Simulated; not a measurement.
# Mn4O7H4, r2SCAN: a self-consistent calculation at fixed positions

Program: an electronic-structure code (development build), plane waves with its own PAW datasets. The cell is a crystal's, with a point defect. It was generated, and needn't be a real material.

## Input

Lengths are in Å, energies in eV and positions fractional. Keys for the starting density, mixing and convergence are left out.

```yaml
crystal:
  lattice:
    - [10.866194, -0.118599, 0.118553]
    - [-0.031921, 2.779612, -0.050136]
    - [0.050613, -0.079526, 4.588034]
  atoms:
    - { symbol: Mn, position: [0.139111, 0.253258, 0.954178] }
    - { symbol: Mn, position: [0.355963, 0.738823, 0.461394] }
    - { symbol: Mn, position: [0.64303, 0.274951, 0.551738] }
    - { symbol: Mn, position: [0.851693, 0.756712, 0.054331] }
    - { symbol: O, position: [0.810903, 0.250284, 0.297425] }
    - { symbol: O, position: [0.690218, 0.757904, 0.795906] }
    - { symbol: O, position: [0.314088, 0.256167, 0.210511] }
    - { symbol: O, position: [0.184767, 0.75466, 0.71059] }
    - { symbol: O, position: [0.928762, 0.25069, 0.797676] }
    - { symbol: O, position: [0.56584, 0.715684, 0.3113] }
    - { symbol: O, position: [0.4265, 0.235314, 0.692123] }
    - { symbol: H, position: [0.888936, 0.261369, 0.60424] }
    - { symbol: H, position: [0.604767, 0.745278, 0.111236] }
    - { symbol: H, position: [0.395085, 0.240394, 0.897744] }
    - { symbol: H, position: [0.100843, 0.727308, 0.380454] }
kpoints:
  mp_grid: { grid: [2, 6, 4], shift: [0.5, 0.5, 0.0] }
magnetization:
  spin_polarized: false
scf:
  occupations: { method: fermi_dirac, width: 0.0769 }
  lower_state_search: "off"
hamiltonian:
  pseudopotentials: { kind: paw }
  xc: r2scan
basis:
  ecutwfc: 500
```

## Result

- Free energy: -19653.3326 eV per cell, -1310.2222 eV per atom (its zero depends on the PAW datasets)
- Energy extrapolated to zero smearing: -19653.1555 eV per cell
- Valence electrons: 106
- k-points at the start of the run: 24
- Spin: not polarised

Electrons near each atom are the smooth valence density's integral over a sphere (radii in Å: Mn 1.40, O 0.95, H 0.66). The spheres may overlap, only waves up to 11 Å⁻¹ are summed, and the values aren't ionic charges.

| Atom | Electrons |
|---|---|
| Mn 1 | 14.76 |
| Mn 2 | 15.45 |
| Mn 3 | 15.33 |
| Mn 4 | 15.35 |
| O 5 | 5.76 |
| O 6 | 5.73 |
| O 7 | 5.71 |
| O 8 | 5.67 |
| O 9 | 5.86 |
| O 10 | 5.88 |
| O 11 | 5.92 |
| H 12 | 0.99 |
| H 13 | 0.96 |
| H 14 | 0.99 |
| H 15 | 0.49 |

Long-wave Fourier components of the smooth valence density, as its integral over the cell times exp(-iG·r), in electrons:

| h k l | d, Å | Re | Im |
|---|---|---|---|
| 1 0 0 | 10.862 | -5.26 | 2.88 |
| 2 0 0 | 5.431 | -16.4 | 4.15 |
| 0 0 1 | 4.585 | -2.62 | 5.28 |
| 1 0 1 | 4.257 | 32.0 | 5.07 |
| 1 0 -1 | 4.192 | 27.1 | -2.78 |
| 3 0 0 | 3.621 | -1.47 | 2.06 |
| 2 0 1 | 3.541 | 12.4 | 3.11 |
| 2 0 -1 | 3.467 | -15.1 | -2.60 |
| 3 0 1 | 2.872 | -24.8 | 2.17 |
| 3 0 -1 | 2.812 | -32.3 | -2.88 |
| 0 1 0 | 2.778 | -2.50 | -4.12 |
| 4 0 0 | 2.716 | -38.5 | 1.49 |
| 1 -1 0 | 2.705 | 3.61 | 3.40 |
| 1 1 0 | 2.677 | 0.12 | -4.33 |

This state isn't known to be the ground state.
